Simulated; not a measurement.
# K4U2Te6, a composed functional: a self-consistent calculation at fixed positions

Program: an electronic-structure code (development build), plane waves with its own PAW datasets. The cell matches entry 1521990 of the Crystallography Open Database, at 1.027 times its volume per atom.

## Input

Lengths are in Å, energies in eV and positions fractional. Keys for the starting density, mixing and convergence are left out.

```yaml
crystal:
  lattice:
    - [4.03792669, 7.00054938, 0.0]
    - [4.03792669, -7.00054938, 0.0]
    - [2.72577835, 0.0, -8.14884188]
  atoms:
    - { symbol: K, position: [0.5, 0.5, 0.0] }
    - { symbol: U, position: [0.1681, 0.8319, 0.0] }
    - { symbol: U, position: [0.8319, 0.1681, 0.0] }
    - { symbol: K, position: [0.0, 0.0, 0.5] }
    - { symbol: K, position: [0.3455, 0.6545, 0.5] }
    - { symbol: K, position: [0.6545, 0.3455, 0.5] }
    - { symbol: Te, position: [0.57343, 0.94093, 0.78385] }
    - { symbol: Te, position: [0.05907, 0.42657, 0.21615] }
    - { symbol: Te, position: [0.42657, 0.05907, 0.21615] }
    - { symbol: Te, position: [0.94093, 0.57343, 0.78385] }
    - { symbol: Te, position: [0.20549, 0.20549, 0.78807] }
    - { symbol: Te, position: [0.79451, 0.79451, 0.21193] }
kpoints:
  mp_grid: { grid: [3, 3, 3], shift: [0.0, 0.0, 0.5] }
magnetization:
  spin_polarized: false
scf:
  occupations: { method: fermi_dirac, width: 0.0318 }
  lower_state_search: standard
hamiltonian:
  pseudopotentials: { kind: paw }
  xc: { exchange: r2scan, correlation: pbe }
basis:
  ecutwfc: 500
```

## Result

- Free energy: -76343.8340 eV per cell, -6361.9862 eV per atom (its zero depends on the PAW datasets)
- Energy extrapolated to zero smearing: -76343.8320 eV per cell
- Valence electrons: 160
- k-points at the start of the run: 10
- Spin: not polarised

Electrons near each atom are the smooth valence density's integral over a sphere (radii in Å: K 1.40, U 1.40, Te 1.40). The spheres may overlap, only waves up to 11 Å⁻¹ are summed, and the values aren't ionic charges.

| Atom | Electrons |
|---|---|
| K 1 | 7.86 |
| U 2 | 10.73 |
| U 3 | 10.73 |
| K 4 | 7.83 |
| K 5 | 7.83 |
| K 6 | 7.83 |
| Te 7 | 14.22 |
| Te 8 | 14.22 |
| Te 9 | 14.22 |
| Te 10 | 14.22 |
| Te 11 | 14.23 |
| Te 12 | 14.23 |

Long-wave Fourier components of the smooth valence density, as the integral over the cell of the density times exp(-iG·r), in electrons:

| h k l | d, Å | Re | Im |
|---|---|---|---|
| 0 0 1 | 8.149 | 27.5 | 0.00 |
| 1 -1 0 | 7.000 | -11.8 | 0.00 |
| 0 1 0 | 6.719 | 11.2 | 0.00 |
| 1 0 0 | 6.719 | 11.2 | 0.00 |
| 0 1 1 | 6.081 | 10.0 | 0.00 |
| 1 0 1 | 6.081 | 10.0 | 0.00 |
| 1 -1 1 | 5.310 | -6.19 | 0.00 |
| 1 -1 -1 | 5.310 | -6.19 | 0.00 |
| 0 1 -1 | 4.594 | 1.03 | 0.00 |
| 1 0 -1 | 4.594 | 1.03 | 0.00 |
| 0 0 2 | 4.074 | -22.9 | 0.00 |
| 0 1 2 | 4.014 | -3.32 | 0.00 |
| 1 0 2 | 4.014 | -3.32 | 0.00 |
| 1 1 1 | 3.987 | -3.40 | 0.00 |

This state isn't known to be the ground state.
